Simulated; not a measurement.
# Sb2Ag2Cl2, Hartree-Fock: a self-consistent calculation at fixed positions

Program: an electronic-structure code (development build), plane waves with its own PAW datasets. The cell is a known structure type with other elements put in, at an estimated volume. It was generated, and needn't be a real material.

## Input

Lengths are in Å, energies in eV and positions fractional. Keys for the starting density, mixing and convergence are left out.

```yaml
crystal:
  lattice:
    - [4.673066, 0.0, 0.0]
    - [0.0, 4.673066, 0.0]
    - [0.0, 0.0, 7.28421]
  atoms:
    - { symbol: Sb, position: [0.25, 0.25, 0.7292] }
    - { symbol: Sb, position: [0.75, 0.75, 0.2708] }
    - { symbol: Ag, position: [0.75, 0.25, 0.0] }
    - { symbol: Ag, position: [0.25, 0.75, 0.0] }
    - { symbol: Cl, position: [0.25, 0.25, 0.333] }
    - { symbol: Cl, position: [0.75, 0.75, 0.667] }
kpoints:
  mp_grid: { grid: [2, 2, 2], shift: [0, 0, 0] }
magnetization:
  spin_polarized: false
scf:
  occupations: { method: fermi_dirac }
hamiltonian:
  pseudopotentials: { kind: paw }
  xc: hf
basis:
  ecutwfc: 420
```

## Result

The hybrid ran on the mesh above. Its free energy and density were then corrected to a 4×4×3 mesh, by adding the change that a PBE run showed between the two meshes.

- Free energy: -30038.2854 eV per cell, -5006.3809 eV per atom (its zero depends on the PAW datasets)
- Valence electrons: 82
- k-points at the start of the run: 6
- Spin: not polarised

Electrons near each atom are the smooth valence density's integral over a sphere (radii in Å: Sb 1.40, Ag 1.40, Cl 1.28). The spheres may overlap, only waves up to 11 Å⁻¹ are summed, and the values aren't ionic charges.

| Atom | Electrons |
|---|---|
| Sb 1 | 12.68 |
| Sb 2 | 12.68 |
| Ag 3 | 17.98 |
| Ag 4 | 17.98 |
| Cl 5 | 6.17 |
| Cl 6 | 6.17 |

Long-wave Fourier components of the smooth valence density, as its integral over the cell times exp(-iG·r), in electrons:

| h k l | d, Å | Re | Im |
|---|---|---|---|
| 0 0 1 | 7.284 | 25.4 | 0.00 |
| 0 1 1 | 3.933 | 12.6 | 0.00 |
| 0 1 -1 | 3.933 | -12.6 | 0.00 |
| 1 0 1 | 3.933 | 12.6 | 0.00 |
| 1 0 -1 | 3.933 | -12.6 | 0.00 |
| 0 0 2 | 3.642 | 4.68 | 0.00 |
| 1 1 0 | 3.304 | 0.29 | 0.00 |
| 1 -1 0 | 3.304 | -0.29 | 0.00 |
| 1 1 1 | 3.009 | 31.2 | 0.00 |
| 1 1 -1 | 3.009 | 31.2 | 0.00 |
| 1 -1 1 | 3.009 | -31.2 | 0.00 |
| 1 -1 -1 | 3.009 | -31.2 | 0.00 |
| 0 1 2 | 2.873 | 1.42 | 0.00 |
| 0 1 -2 | 2.873 | -1.42 | 0.00 |

This state isn't known to be the ground state.
